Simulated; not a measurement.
# Si4Cu4Ca5, r2SCAN: a self-consistent calculation at fixed positions

Program: an electronic-structure code (development build), plane waves with its own PAW datasets. The cell is a known structure type with other elements put in, at an estimated volume. It was generated, and needn't be a real material.

## Input

Lengths are in Å, energies in eV and positions fractional. Keys for the starting density, mixing and convergence are left out.

```yaml
crystal:
  lattice:
    - [0.0, 0.0, 3.863675]
    - [5.467995, -5.467995, 1.931837]
    - [5.467995, 5.467995, -1.931837]
  atoms:
    - { symbol: Si, position: [0.2481, 0.1923, 0.6885] }
    - { symbol: Si, position: [0.4404, 0.3115, 0.1923] }
    - { symbol: Si, position: [0.7519, 0.8077, 0.3115] }
    - { symbol: Si, position: [0.5596, 0.6885, 0.8077] }
    - { symbol: Cu, position: [0.39695, 0.68469, 0.47859] }
    - { symbol: Cu, position: [0.08164, 0.52141, 0.68469] }
    - { symbol: Cu, position: [0.60305, 0.31531, 0.52141] }
    - { symbol: Cu, position: [0.91836, 0.47859, 0.31531] }
    - { symbol: Ca, position: [0.12863, 0.06713, 0.32439] }
    - { symbol: Ca, position: [0.19576, 0.67561, 0.06713] }
    - { symbol: Ca, position: [0.87137, 0.93287, 0.67561] }
    - { symbol: Ca, position: [0.80424, 0.32439, 0.93287] }
    - { symbol: Ca, position: [0.5, 0.0, 0.0] }
kpoints:
  mp_grid: { grid: [5, 3, 3], shift: [0.5, 0.5, 0.5] }
magnetization:
  spin_polarized: false
scf:
  occupations: { method: gaussian, width: 0.0884 }
  lower_state_search: "off"
hamiltonian:
  pseudopotentials: { kind: paw }
  xc: r2scan
basis:
  ecutwfc: 500
```

## Result

- Free energy: -38190.8762 eV per cell, -2937.7597 eV per atom (its zero depends on the PAW datasets)
- Energy extrapolated to zero smearing: -38190.8675 eV per cell
- Valence electrons: 142
- k-points at the start of the run: 23
- Spin: not polarised

Electrons near each atom are the smooth valence density's integral over a sphere (radii in Å: Si 1.40, Cu 1.40, Ca 1.40). The spheres may overlap, only waves up to 11 Å⁻¹ are summed, and the values aren't ionic charges.

| Atom | Electrons |
|---|---|
| Si 1 | 3.50 |
| Si 2 | 3.51 |
| Si 3 | 3.50 |
| Si 4 | 3.51 |
| Cu 5 | 18.49 |
| Cu 6 | 18.49 |
| Cu 7 | 18.49 |
| Cu 8 | 18.49 |
| Ca 9 | 8.69 |
| Ca 10 | 8.69 |
| Ca 11 | 8.69 |
| Ca 12 | 8.69 |
| Ca 13 | 8.79 |

Long-wave Fourier components of the smooth valence density, as its integral over the cell times exp(-iG·r), in electrons:

| h k l | d, Å | Re | Im |
|---|---|---|---|
| 0 1 0 | 7.733 | -33.5 | 0.00 |
| 0 0 1 | 7.733 | -33.5 | 0.00 |
| 0 1 1 | 5.468 | 20.6 | 0.00 |
| 0 1 -1 | 5.468 | 20.6 | 0.00 |
| 0 2 0 | 3.866 | 11.0 | 0.00 |
| 0 0 2 | 3.866 | 11.0 | 0.00 |
| 1 0 0 | 3.643 | 5.71 | 0.00 |
| 1 0 -1 | 3.643 | 5.72 | 0.00 |
| 1 1 0 | 3.643 | 5.71 | 0.00 |
| 1 1 -1 | 3.643 | 5.71 | 0.00 |
| 0 2 -1 | 3.458 | 8.75 | 0.00 |
| 0 1 2 | 3.458 | 8.76 | 0.00 |
| 0 1 -2 | 3.458 | 0.68 | 0.00 |
| 0 2 1 | 3.458 | 0.69 | 0.00 |

This state isn't known to be the ground state.
